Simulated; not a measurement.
# O20Rb2Nb6Sr4, a composed functional: a self-consistent calculation at fixed positions

Program: an electronic-structure code (development build), plane waves with its own PAW datasets. The cell is disordered. It was generated, and needn't be a real material.

## Input

Lengths are in Å, energies in eV and positions fractional. Keys for the starting density, mixing and convergence are left out.

```yaml
crystal:
  lattice:
    - [8.936781, 0.356873, 0.442853]
    - [-0.431886, 5.911197, 0.275558]
    - [0.687644, -0.447543, 9.192862]
  atoms:
    - { symbol: O, position: [0.437391, 0.28012, 0.813524] }
    - { symbol: O, position: [0.959849, 0.42473, 0.286364] }
    - { symbol: O, position: [0.004879, 0.201463, 0.885431] }
    - { symbol: O, position: [0.040487, 0.287994, 0.540394] }
    - { symbol: O, position: [0.94007, 0.701193, 0.352777] }
    - { symbol: O, position: [0.394674, 0.848375, 0.225738] }
    - { symbol: O, position: [0.382742, 0.146149, 0.562491] }
    - { symbol: O, position: [0.320014, 0.355345, 0.686001] }
    - { symbol: O, position: [0.581097, 0.428846, 0.018893] }
    - { symbol: O, position: [0.598222, 0.454153, 0.380638] }
    - { symbol: O, position: [0.003215, 0.480762, 0.10228] }
    - { symbol: O, position: [0.688366, 0.017056, 0.337988] }
    - { symbol: Rb, position: [0.125031, 0.053987, 0.191531] }
    - { symbol: Rb, position: [0.296425, 0.559531, 0.013223] }
    - { symbol: O, position: [0.559166, 0.439648, 0.690781] }
    - { symbol: O, position: [0.464578, 0.56471, 0.510302] }
    - { symbol: O, position: [0.34127, 0.051644, 0.923516] }
    - { symbol: O, position: [0.621602, 0.716713, 0.558465] }
    - { symbol: Nb, position: [0.645471, 0.708135, 0.186364] }
    - { symbol: Nb, position: [0.805276, 0.436054, 0.509444] }
    - { symbol: Nb, position: [0.769189, 0.364454, 0.824944] }
    - { symbol: Nb, position: [0.468783, 0.231671, 0.225441] }
    - { symbol: Nb, position: [0.223935, 0.491344, 0.386651] }
    - { symbol: Nb, position: [0.793494, 0.23346, 0.12795] }
    - { symbol: Sr, position: [0.264439, 0.779774, 0.667898] }
    - { symbol: Sr, position: [0.96051, 0.778185, 0.916656] }
    - { symbol: Sr, position: [0.874183, 0.938192, 0.592788] }
    - { symbol: Sr, position: [0.604675, 0.894567, 0.875339] }
    - { symbol: O, position: [0.031547, 0.432443, 0.705449] }
    - { symbol: O, position: [0.864764, 0.1345, 0.353179] }
    - { symbol: O, position: [0.558597, 0.280196, 0.532013] }
    - { symbol: O, position: [0.170767, 0.022317, 0.472842] }
kpoints:
  mp_grid: { grid: [2, 3, 2], shift: [0.0, 0.0, 0.5] }
magnetization:
  spin_polarized: false
scf:
  occupations: { method: fermi_dirac }
  lower_state_search: "off"
hamiltonian:
  pseudopotentials: { kind: paw }
  xc: { exchange: r2scan, correlation: pbesol }
basis:
  ecutwfc: 500
```

## Result

- Free energy: -59586.7560 eV per cell, -1862.0861 eV per atom (its zero depends on the PAW datasets)
- Energy extrapolated to zero smearing: -59586.4195 eV per cell
- Valence electrons: 256
- k-points at the start of the run: 6
- Spin: not polarised

Electrons near each atom are the smooth valence density's integral over a sphere (radii in Å: O 0.95, Rb 1.40, Nb 1.40, Sr 1.40). The spheres may overlap, only waves up to 11 Å⁻¹ are summed, and the values aren't ionic charges.

| Atom | Electrons |
|---|---|
| O 1 | 5.39 |
| O 2 | 5.49 |
| O 3 | 5.45 |
| O 4 | 5.49 |
| O 5 | 5.48 |
| O 6 | 5.53 |
| O 7 | 5.35 |
| O 8 | 5.37 |
| O 9 | 5.60 |
| O 10 | 5.58 |
| O 11 | 5.55 |
| O 12 | 5.49 |
| Rb 13 | 7.57 |
| Rb 14 | 7.56 |
| O 15 | 5.48 |
| O 16 | 5.47 |
| O 17 | 5.49 |
| O 18 | 5.49 |
| Nb 19 | 10.92 |
| Nb 20 | 11.04 |
| Nb 21 | 11.14 |
| Nb 22 | 10.96 |
| Nb 23 | 10.84 |
| Nb 24 | 11.00 |
| Sr 25 | 8.06 |
| Sr 26 | 8.13 |
| Sr 27 | 8.11 |
| Sr 28 | 8.10 |
| O 29 | 5.43 |
| O 30 | 5.57 |
| O 31 | 5.44 |
| O 32 | 5.46 |

Long-wave Fourier components of the smooth valence density, as its integral over the cell times exp(-iG·r), in electrons:

| h k l | d, Å | Re | Im |
|---|---|---|---|
| 0 0 1 | 9.161 | -19.7 | -11.8 |
| 1 0 0 | 8.884 | -9.81 | 19.9 |
| 1 0 1 | 6.804 | 5.92 | 2.13 |
| 1 0 -1 | 6.022 | -8.21 | 4.84 |
| 0 1 0 | 5.931 | -28.6 | -32.3 |
| 1 -1 0 | 5.002 | -1.50 | -6.76 |
| 0 1 -1 | 4.987 | 7.86 | 6.87 |
| 0 1 1 | 4.970 | 12.7 | -0.08 |
| 1 1 0 | 4.866 | 9.02 | -9.19 |
| 0 0 2 | 4.580 | 1.11 | -0.74 |
| 1 -1 1 | 4.529 | -2.69 | 4.83 |
| 2 0 0 | 4.442 | 6.86 | 7.93 |
| 1 1 1 | 4.415 | -3.63 | 1.79 |
| 1 0 2 | 4.289 | 0.96 | 8.94 |

This state isn't known to be the ground state.
